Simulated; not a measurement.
# SrAs2Cu4, PBEsol: a self-consistent calculation at fixed positions

Program: an electronic-structure code (development build), plane waves with its own PAW datasets. The cell is strained, with displaced atoms. It was generated, and needn't be a real material.

## Input

Lengths are in Å, energies in eV and positions fractional. Keys for the starting density, mixing and convergence are left out.

```yaml
crystal:
  lattice:
    - [2.127216, 3.712135, -0.038225]
    - [-2.148815, 3.724605, -0.005663]
    - [-0.053363, -2.526042, 7.79426]
  atoms:
    - { symbol: Sr, position: [0.068934, 0.973886, 0.016337] }
    - { symbol: As, position: [0.260646, 0.249769, 0.723147] }
    - { symbol: As, position: [0.745791, 0.7669, 0.228203] }
    - { symbol: Cu, position: [0.088118, 0.216694, 0.377293], spin: 1, spin_axis: [-0.84567, -0.4367, 0.30682] }
    - { symbol: Cu, position: [0.831471, 0.845452, 0.590484], spin: 1, spin_axis: [-0.88127, 0.46121, 0.10323] }
    - { symbol: Cu, position: [0.414877, 0.450999, 0.286118], spin: 1, spin_axis: [0.67053, 0.56241, 0.48383] }
    - { symbol: Cu, position: [0.535791, 0.556431, 0.689034], spin: 1, spin_axis: [-0.96636, 0.11022, -0.23237] }
kpoints:
  mp_grid: { grid: [5, 5, 3], shift: [0.5, 0.5, 0.0] }
magnetization:
  noncollinear: true
  spin_orbit: false
scf:
  occupations: { method: fermi_dirac }
hamiltonian:
  pseudopotentials: { kind: paw }
  xc: pbesol
basis:
  ecutwfc: 420
```

## Result

- Free energy: -39474.7217 eV per cell, -5639.2460 eV per atom (its zero depends on the PAW datasets)
- Energy extrapolated to zero smearing: -39474.7083 eV per cell
- Valence electrons: 116
- k-points at the start of the run: 75
- Spin: spinor wavefunctions, with every site's spin moment under 0.01 μB

Electrons near each atom are the smooth valence density's integral over a sphere (radii in Å: Sr 1.40, As 1.40, Cu 1.40). The spheres may overlap, only waves up to 11 Å⁻¹ are summed, and the values aren't ionic charges.

| Atom | Electrons |
|---|---|
| Sr 1 | 8.16 |
| As 2 | 14.21 |
| As 3 | 14.26 |
| Cu 4 | 18.56 |
| Cu 5 | 18.52 |
| Cu 6 | 18.64 |
| Cu 7 | 18.68 |

Long-wave Fourier components of the smooth valence density, as its integral over the cell times exp(-iG·r), in electrons:

| h k l | d, Å | Re | Im |
|---|---|---|---|
| 0 0 1 | 7.779 | -31.0 | -4.68 |
| 0 0 2 | 3.889 | -35.1 | -10.9 |
| 1 1 -1 | 3.679 | 6.75 | -3.68 |
| 0 1 0 | 3.674 | -10.8 | -0.83 |
| 1 0 0 | 3.641 | -3.69 | -1.45 |
| 1 0 -1 | 3.544 | 0.10 | 3.10 |
| 0 1 -1 | 3.533 | 9.81 | 1.75 |
| 1 1 0 | 3.530 | -5.58 | 2.53 |
| 1 1 -2 | 3.153 | -12.2 | -3.59 |
| 0 1 1 | 3.145 | -1.34 | 4.80 |
| 1 0 1 | 3.096 | -5.16 | -10.4 |
| 1 0 -2 | 2.926 | 5.91 | -2.29 |
| 0 1 -2 | 2.897 | -1.05 | 7.73 |
| 1 1 1 | 2.891 | 8.04 | -0.39 |

This state isn't known to be the ground state.
